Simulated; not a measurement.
# Ag3In3La3, r2SCAN0: a self-consistent calculation at fixed positions

Program: an electronic-structure code (development build), plane waves with its own PAW datasets. The cell is a known structure type with other elements put in, at an estimated volume. It was generated, and needn't be a real material.

## Input

Lengths are in Å, energies in eV and positions fractional. Keys for the starting density, mixing and convergence are left out.

```yaml
crystal:
  lattice:
    - [2.474648, 4.286213, 0.0]
    - [-2.474648, 4.286213, 0.0]
    - [0.0, 0.0, 11.229904]
  atoms:
    - { symbol: Ag, position: [0.3333, 0.3334, 0.1849] }
    - { symbol: Ag, position: [0.3334, 0.3333, 0.8151] }
    - { symbol: In, position: [0.3333, 0.3334, 0.5] }
    - { symbol: La, position: [0.0, 0.0, 0.33333] }
    - { symbol: La, position: [0.0, 0.0, 0.66667] }
    - { symbol: La, position: [0.0, 0.0, 0.0] }
    - { symbol: Ag, position: [0.6667, 0.6666, 0.5] }
    - { symbol: In, position: [0.6667, 0.6666, 0.14605] }
    - { symbol: In, position: [0.6666, 0.6667, 0.85395] }
kpoints:
  mp_grid: { grid: [3, 3, 1], shift: [0, 0, 0] }
magnetization:
  spin_polarized: false
scf:
  occupations: { method: fermi_dirac }
hamiltonian:
  pseudopotentials: { kind: paw }
  xc: r2scan0
basis:
  ecutwfc: 500
```

## Result

The hybrid ran on the mesh above. Its free energy and density were then corrected to a 4×4×2 mesh, by adding the change that an r2SCAN run showed between the two meshes.

- Free energy: -58443.8677 eV per cell, -6493.7631 eV per atom (its zero depends on the PAW datasets)
- Valence electrons: 129
- k-points at the start of the run: 5
- Spin: not polarised

Electrons near each atom are the smooth valence density's integral over a sphere (radii in Å: Ag 1.40, In 1.40, La 1.40). The spheres may overlap, only waves up to 11 Å⁻¹ are summed, and the values aren't ionic charges.

| Atom | Electrons |
|---|---|
| Ag 1 | 18.12 |
| Ag 2 | 18.12 |
| In 3 | 11.59 |
| La 4 | 8.08 |
| La 5 | 8.08 |
| La 6 | 8.13 |
| Ag 7 | 18.13 |
| In 8 | 11.57 |
| In 9 | 11.57 |

Long-wave Fourier components of the smooth valence density, as the integral over the cell of the density times exp(-iG·r), in electrons:

| h k l | d, Å | Re | Im |
|---|---|---|---|
| 0 0 1 | 11.230 | -1.07 | 0.00 |
| 0 0 2 | 5.615 | -0.94 | 0.00 |
| 0 1 0 | 4.286 | -19.0 | -4.95 |
| 1 0 0 | 4.286 | -19.0 | -4.95 |
| 1 1 0 | 4.286 | -19.0 | 4.95 |
| 0 1 1 | 4.004 | 0.56 | -5.22 |
| 0 1 -1 | 4.004 | 0.56 | -5.24 |
| 1 0 1 | 4.004 | 0.55 | -5.24 |
| 1 0 -1 | 4.004 | 0.55 | -5.22 |
| 1 1 1 | 4.004 | 0.56 | 5.23 |
| 1 1 -1 | 4.004 | 0.56 | 5.23 |
| 0 0 3 | 3.743 | -51.4 | 0.00 |
| 0 1 2 | 3.407 | 0.50 | 17.2 |
| 0 1 -2 | 3.407 | 0.49 | 17.2 |

This state isn't known to be the ground state.
